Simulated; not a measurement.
# Cs2Y2Cd2Se6, r2SCAN: a self-consistent calculation at fixed positions

Program: an electronic-structure code (development build), plane waves with its own PAW datasets. The cell is strained, with displaced atoms. It was generated, and needn't be a real material.

## Input

Lengths are in Å, energies in eV and positions fractional. Keys for the starting density, mixing and convergence are left out.

```yaml
crystal:
  lattice:
    - [4.099408, -0.026686, 0.013753]
    - [2.099502, -7.759923, 0.008046]
    - [-0.0359, 0.001636, -10.741944]
  atoms:
    - { symbol: Cs, position: [0.769598, 0.525683, 0.767606] }
    - { symbol: Cs, position: [0.241, 0.47792, 0.258763] }
    - { symbol: "Y", position: [0.967342, 0.982232, 0.99529] }
    - { symbol: "Y", position: [0.015915, 0.989718, 0.473718] }
    - { symbol: Cd, position: [0.524673, 0.088983, 0.769451] }
    - { symbol: Cd, position: [0.53832, 0.882083, 0.241789] }
    - { symbol: Se, position: [0.422579, 0.236831, 0.952243] }
    - { symbol: Se, position: [0.562717, 0.765529, 0.454533] }
    - { symbol: Se, position: [0.657595, 0.727554, 0.059963] }
    - { symbol: Se, position: [0.355458, 0.238232, 0.552662] }
    - { symbol: Se, position: [0.027338, 0.860771, 0.752896] }
    - { symbol: Se, position: [0.954639, 0.118496, 0.23643] }
kpoints:
  mp_grid: { grid: [5, 3, 2], shift: [0.5, 0.0, 0.5] }
magnetization:
  spin_polarized: false
scf:
  occupations: { method: fermi_dirac }
  lower_state_search: "off"
hamiltonian:
  pseudopotentials: { kind: paw }
  xc: r2scan
basis:
  ecutwfc: 500
```

## Result

- Free energy: -68512.8314 eV per cell, -5709.4026 eV per atom (its zero depends on the PAW datasets)
- Energy extrapolated to zero smearing: -68512.8314 eV per cell
- Valence electrons: 176
- k-points at the start of the run: 15
- Spin: not polarised

Electrons near each atom are the smooth valence density's integral over a sphere (radii in Å: Cs 1.40, Y 1.40, Cd 1.40, Se 1.40). The spheres may overlap, only waves up to 11 Å⁻¹ are summed, and the values aren't ionic charges.

| Atom | Electrons |
|---|---|
| Cs 1 | 6.72 |
| Cs 2 | 6.71 |
| Y 3 | 8.90 |
| Y 4 | 8.92 |
| Cd 5 | 19.11 |
| Cd 6 | 19.07 |
| Se 7 | 15.32 |
| Se 8 | 15.30 |
| Se 9 | 15.28 |
| Se 10 | 15.10 |
| Se 11 | 15.26 |
| Se 12 | 15.20 |

Long-wave Fourier components of the smooth valence density, as its integral over the cell times exp(-iG·r), in electrons:

| h k l | d, Å | Re | Im |
|---|---|---|---|
| 0 0 1 | 10.742 | 5.17 | -1.87 |
| 0 1 0 | 7.746 | 56.2 | 5.68 |
| 0 1 -1 | 6.284 | -16.8 | -1.60 |
| 0 1 1 | 6.282 | 17.2 | -0.67 |
| 0 0 2 | 5.371 | -13.0 | 2.97 |
| 0 1 -2 | 4.414 | -20.0 | -7.38 |
| 0 1 2 | 4.413 | -15.7 | 0.47 |
| 1 1 0 | 3.975 | -26.4 | 5.49 |
| 1 0 0 | 3.950 | -29.5 | 7.76 |
| 0 2 0 | 3.873 | -20.9 | -1.51 |
| 1 1 -1 | 3.736 | 33.0 | 9.69 |
| 1 1 1 | 3.720 | -34.8 | 7.29 |
| 1 0 -1 | 3.715 | -8.17 | 12.6 |
| 1 0 1 | 3.700 | 8.39 | 11.9 |

This state isn't known to be the ground state.
